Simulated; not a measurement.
# Tl3Hg4, r2SCAN: a self-consistent calculation at fixed positions

Program: an electronic-structure code (development build), plane waves with its own PAW datasets. The cell is a crystal's, with a point defect. It was generated, and needn't be a real material.

## Input

Lengths are in Å, energies in eV and positions fractional. Keys for the starting density, mixing and convergence are left out.

```yaml
crystal:
  lattice:
    - [7.552258, 3.687433, 0.102057]
    - [-0.053081, 7.481028, 0.101918]
    - [0.025549, 0.050959, 3.675584]
  atoms:
    - { symbol: Tl, position: [0.243187, 0.144475, 0.533784] }
    - { symbol: Tl, position: [0.246371, 0.634754, 0.476409] }
    - { symbol: Tl, position: [0.745633, 0.877495, 0.499322] }
    - { symbol: Hg, position: [0.999556, 0.003154, 0.994678] }
    - { symbol: Hg, position: [0.986929, 0.511439, 0.996369] }
    - { symbol: Hg, position: [0.490218, 0.266978, 0.012545] }
    - { symbol: Hg, position: [0.494292, 0.756038, 0.004826] }
kpoints:
  mp_grid: { grid: [3, 3, 5], shift: [0.5, 0.5, 0.5] }
magnetization:
  spin_polarized: false
scf:
  occupations: { method: fermi_dirac, width: 0.035 }
  lower_state_search: "off"
hamiltonian:
  pseudopotentials: { kind: paw }
  xc: r2scan
basis:
  ecutwfc: 500
```

## Result

- Free energy: -89686.6564 eV per cell, -12812.3795 eV per atom (its zero depends on the PAW datasets)
- Energy extrapolated to zero smearing: -89686.6478 eV per cell
- Valence electrons: 119
- k-points at the start of the run: 23
- Spin: not polarised

Electrons near each atom are the smooth valence density's integral over a sphere (radii in Å: Tl 1.40, Hg 1.40). The spheres may overlap, only waves up to 11 Å⁻¹ are summed, and the values aren't ionic charges.

| Atom | Electrons |
|---|---|
| Tl 1 | 11.25 |
| Tl 2 | 11.26 |
| Tl 3 | 11.24 |
| Hg 4 | 18.55 |
| Hg 5 | 18.55 |
| Hg 6 | 18.55 |
| Hg 7 | 18.55 |

Long-wave Fourier components of the smooth valence density, as its integral over the cell times exp(-iG·r), in electrons:

| h k l | d, Å | Re | Im |
|---|---|---|---|
| 1 0 0 | 7.578 | 0.43 | -11.8 |
| 0 1 0 | 6.745 | 6.34 | 8.39 |
| 1 1 0 | 6.668 | -7.54 | 7.66 |
| 1 -1 0 | 4.214 | 8.26 | 5.46 |
| 2 1 0 | 4.159 | -6.22 | -8.18 |
| 2 0 0 | 3.789 | 33.0 | 3.76 |
| 1 2 0 | 3.739 | 33.1 | -1.67 |
| 0 0 1 | 3.674 | 33.1 | -0.28 |
| 0 2 0 | 3.373 | -2.38 | -6.01 |
| 2 2 0 | 3.334 | 2.03 | 8.62 |
| 1 0 1 | 3.324 | 0.15 | 9.46 |
| 1 0 -1 | 3.288 | -0.65 | 4.83 |
| 1 1 1 | 3.261 | 8.54 | -7.85 |
| 0 1 1 | 3.252 | -4.42 | -2.27 |

This state isn't known to be the ground state.
